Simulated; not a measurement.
# SnSe4Cu2Hg, a composed functional +U: a self-consistent calculation at fixed positions

Program: an electronic-structure code (development build), plane waves with its own PAW datasets. The cell matches entry 1531986 of the Crystallography Open Database, at 1.003 times its volume per atom.

## Input

Lengths are in Å, energies in eV and positions fractional. Keys for the starting density, mixing and convergence are left out.

```yaml
crystal:
  lattice:
    - [0.0, 5.834234, 0.0]
    - [5.834234, 0.0, 0.0]
    - [2.917117, 2.917117, -5.714272]
  atoms:
    - { symbol: Sn, position: [0.5, 0.5, 0.0] }
    - { symbol: Se, position: [0.3973, 0.3973, 0.7236] }
    - { symbol: Se, position: [0.6027, 0.1209, 0.2764] }
    - { symbol: Se, position: [0.8791, 0.8791, 0.7236] }
    - { symbol: Se, position: [0.1209, 0.6027, 0.2764] }
    - { symbol: Cu, position: [0.75, 0.25, 0.5] }
    - { symbol: Cu, position: [0.25, 0.75, 0.5] }
    - { symbol: Hg, position: [0.0, 0.0, 0.0] }
kpoints:
  mp_grid: { grid: [4, 4, 3], shift: [0.0, 0.0, 0.0] }
magnetization:
  spin_polarized: false
scf:
  occupations: { method: fermi_dirac }
  lower_state_search: "off"
hamiltonian:
  pseudopotentials: { kind: paw }
  xc:
    exchange: { pbe: { weight: 1.0, kappa: 0.481, mu: 0.227 } }
    correlation: pbesol
  hubbard:
    projectors: all-electron-ortho-atomic
    sites: [{ species: Hg, l: d, u_eff: 9.49 }]
basis:
  ecutwfc: 420
```

## Result

- Free energy: -54994.0097 eV per cell, -6874.2512 eV per atom (its zero depends on the PAW datasets)
- Energy extrapolated to zero smearing: -54993.9983 eV per cell
- Valence electrons: 136
- k-points at the start of the run: 17
- Spin: not polarised

Electrons near each atom are the smooth valence density's integral over a sphere (radii in Å: Sn 1.40, Se 1.40, Cu 1.40, Hg 1.40). The spheres may overlap, only waves up to 11 Å⁻¹ are summed, and the values aren't ionic charges.

| Atom | Electrons |
|---|---|
| Sn 1 | 12.38 |
| Se 2 | 15.14 |
| Se 3 | 15.14 |
| Se 4 | 15.14 |
| Se 5 | 15.14 |
| Cu 6 | 18.62 |
| Cu 7 | 18.62 |
| Hg 8 | 18.64 |

Eigenvalues of the Hubbard occupation matrices (for one spin):

- Hg 8 5d: 1.00 1.00 1.00 1.00 1.00

Long-wave Fourier components of the smooth valence density, as its integral over the cell times exp(-iG·r), in electrons:

| h k l | d, Å | Re | Im |
|---|---|---|---|
| 0 0 1 | 5.714 | -15.4 | 0.00 |
| 0 1 0 | 5.196 | 3.56 | 0.00 |
| 0 1 1 | 5.196 | 3.56 | 0.00 |
| 1 0 0 | 5.196 | 3.56 | 0.00 |
| 1 0 1 | 5.196 | 3.56 | 0.00 |
| 1 1 1 | 4.125 | -7.17 | 0.00 |
| 1 -1 0 | 4.125 | -7.17 | 0.00 |
| 1 1 0 | 3.345 | 52.9 | 45.7 |
| 1 1 2 | 3.345 | 52.9 | -45.7 |
| 1 -1 1 | 3.345 | 52.9 | 45.7 |
| 1 -1 -1 | 3.345 | 52.9 | -45.7 |
| 0 1 2 | 3.190 | 6.88 | 0.00 |
| 0 1 -1 | 3.190 | 6.88 | 0.00 |
| 1 0 2 | 3.190 | 6.88 | 0.00 |

This state isn't known to be the ground state.
